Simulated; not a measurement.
# As2Ba2, a composed functional: a self-consistent calculation at fixed positions

Program: an electronic-structure code (development build), plane waves with its own PAW datasets. The cell is a known structure type with other elements put in, then strained and with its atoms displaced. It was generated, and needn't be a real material.

## Input

Lengths are in Å, energies in eV and positions fractional. Keys for the starting density, mixing and convergence are left out.

```yaml
crystal:
  lattice:
    - [4.972176, 0.054613, -0.034514]
    - [2.421884, -5.766393, 0.045033]
    - [0.030224, 0.0464, -4.410736]
  atoms:
    - { symbol: As, position: [0.411056, 0.142948, 0.77928] }
    - { symbol: As, position: [0.600206, 0.859478, 0.250947] }
    - { symbol: Ba, position: [0.153785, 0.761031, 0.777672] }
    - { symbol: Ba, position: [0.886929, 0.229812, 0.252174] }
kpoints:
  mp_grid: { grid: [4, 3, 4], shift: [0.5, 0.0, 0.0] }
magnetization:
  spin_polarized: false
scf:
  occupations: { method: fermi_dirac }
  lower_state_search: "off"
hamiltonian:
  pseudopotentials: { kind: paw }
  xc: { exchange: r2scan, correlation: pbesol }
basis:
  ecutwfc: 500
```

## Result

- Free energy: -21693.1936 eV per cell, -5423.2984 eV per atom (its zero depends on the PAW datasets)
- Energy extrapolated to zero smearing: -21693.1257 eV per cell
- Valence electrons: 50
- k-points at the start of the run: 24
- Spin: not polarised

Electrons near each atom are the smooth valence density's integral over a sphere (radii in Å: As 1.40, Ba 1.40). The spheres may overlap, only waves up to 11 Å⁻¹ are summed, and the values aren't ionic charges.

| Atom | Electrons |
|---|---|
| As 1 | 14.08 |
| As 2 | 14.07 |
| Ba 3 | 7.42 |
| Ba 4 | 7.43 |

Long-wave Fourier components of the smooth valence density, as its integral over the cell times exp(-iG·r), in electrons:

| h k l | d, Å | Re | Im |
|---|---|---|---|
| 0 1 0 | 5.792 | 18.2 | -0.10 |
| 1 0 0 | 4.605 | -12.8 | -0.29 |
| 1 1 0 | 4.532 | -14.4 | 0.08 |
| 0 0 1 | 4.410 | 3.19 | -0.31 |
| 0 1 -1 | 3.545 | -7.34 | -0.32 |
| 0 1 1 | 3.473 | 9.77 | -1.33 |
| 1 0 1 | 3.219 | 16.2 | -2.68 |
| 1 1 1 | 3.167 | -11.7 | 1.83 |
| 1 1 -1 | 3.154 | 9.15 | 0.20 |
| 1 0 -1 | 3.152 | -18.3 | -0.62 |
| 1 -1 0 | 3.082 | -6.40 | 0.78 |
| 1 2 0 | 3.018 | -10.9 | 0.61 |
| 0 2 0 | 2.896 | -10.5 | -0.30 |
| 1 -1 1 | 2.557 | 20.8 | -2.98 |

This state isn't known to be the ground state.
